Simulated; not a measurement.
# VF6Cs2, PBEsol: a self-consistent calculation at fixed positions

Program: an electronic-structure code (development build), plane waves with its own PAW datasets. The cell is a known structure type with other elements put in, at an estimated volume. It was generated, and needn't be a real material.

## Input

Lengths are in Å, energies in eV and positions fractional. Keys for the starting density, mixing and convergence are left out.

```yaml
crystal:
  lattice:
    - [3.05394494, 5.28958399, 0.0]
    - [-3.05394494, 5.28958399, 0.0]
    - [0.0, 0.0, 4.82985053]
  atoms:
    - { symbol: V, position: [0.0, 0.0, 0.0] }
    - { symbol: F, position: [0.156, 0.688, 0.202] }
    - { symbol: F, position: [0.156, 0.156, 0.202] }
    - { symbol: F, position: [0.688, 0.156, 0.202] }
    - { symbol: F, position: [0.844, 0.312, 0.798] }
    - { symbol: F, position: [0.312, 0.844, 0.798] }
    - { symbol: F, position: [0.844, 0.844, 0.798] }
    - { symbol: Cs, position: [0.33333, 0.33334, 0.669] }
    - { symbol: Cs, position: [0.66667, 0.66666, 0.331] }
kpoints:
  mp_grid: { grid: [4, 4, 4], shift: [0.0, 0.0, 0.0] }
magnetization:
  spin_polarized: false
scf:
  occupations: { method: fermi_dirac, width: 0.0249 }
  lower_state_search: "off"
hamiltonian:
  pseudopotentials: { kind: paw }
  xc: pbesol
basis:
  ecutwfc: 420
```

## Result

- Free energy: -18868.6853 eV per cell, -2096.5206 eV per atom (its zero depends on the PAW datasets)
- Energy extrapolated to zero smearing: -18868.6571 eV per cell
- Valence electrons: 73
- k-points at the start of the run: 13
- Spin: not polarised

Electrons near each atom are the smooth valence density's integral over a sphere (radii in Å: V 1.40, F 0.96, Cs 1.40). The spheres may overlap, only waves up to 11 Å⁻¹ are summed, and the values aren't ionic charges.

| Atom | Electrons |
|---|---|
| V 1 | 13.09 |
| F 2 | 6.67 |
| F 3 | 6.67 |
| F 4 | 6.67 |
| F 5 | 6.67 |
| F 6 | 6.67 |
| F 7 | 6.67 |
| Cs 8 | 6.70 |
| Cs 9 | 6.70 |

Long-wave Fourier components of the smooth valence density, as the integral over the cell of the density times exp(-iG·r), in electrons:

| h k l | d, Å | Re | Im |
|---|---|---|---|
| 0 1 0 | 5.290 | 14.2 | 0.00 |
| 1 0 0 | 5.290 | 14.2 | 0.00 |
| 1 1 0 | 5.290 | 14.2 | 0.00 |
| 0 0 1 | 4.830 | 16.3 | 0.00 |
| 0 1 1 | 3.567 | 11.3 | 0.00 |
| 0 1 -1 | 3.567 | 15.7 | 0.00 |
| 1 0 1 | 3.567 | 11.3 | 0.00 |
| 1 0 -1 | 3.567 | 15.7 | 0.00 |
| 1 1 1 | 3.567 | 15.7 | 0.00 |
| 1 1 -1 | 3.567 | 11.3 | 0.00 |
| 1 2 0 | 3.054 | 3.76 | 0.00 |
| 1 -1 0 | 3.054 | 3.76 | 0.00 |
| 2 1 0 | 3.054 | 3.76 | 0.00 |
| 0 2 0 | 2.645 | -9.78 | 0.00 |

This state isn't known to be the ground state.
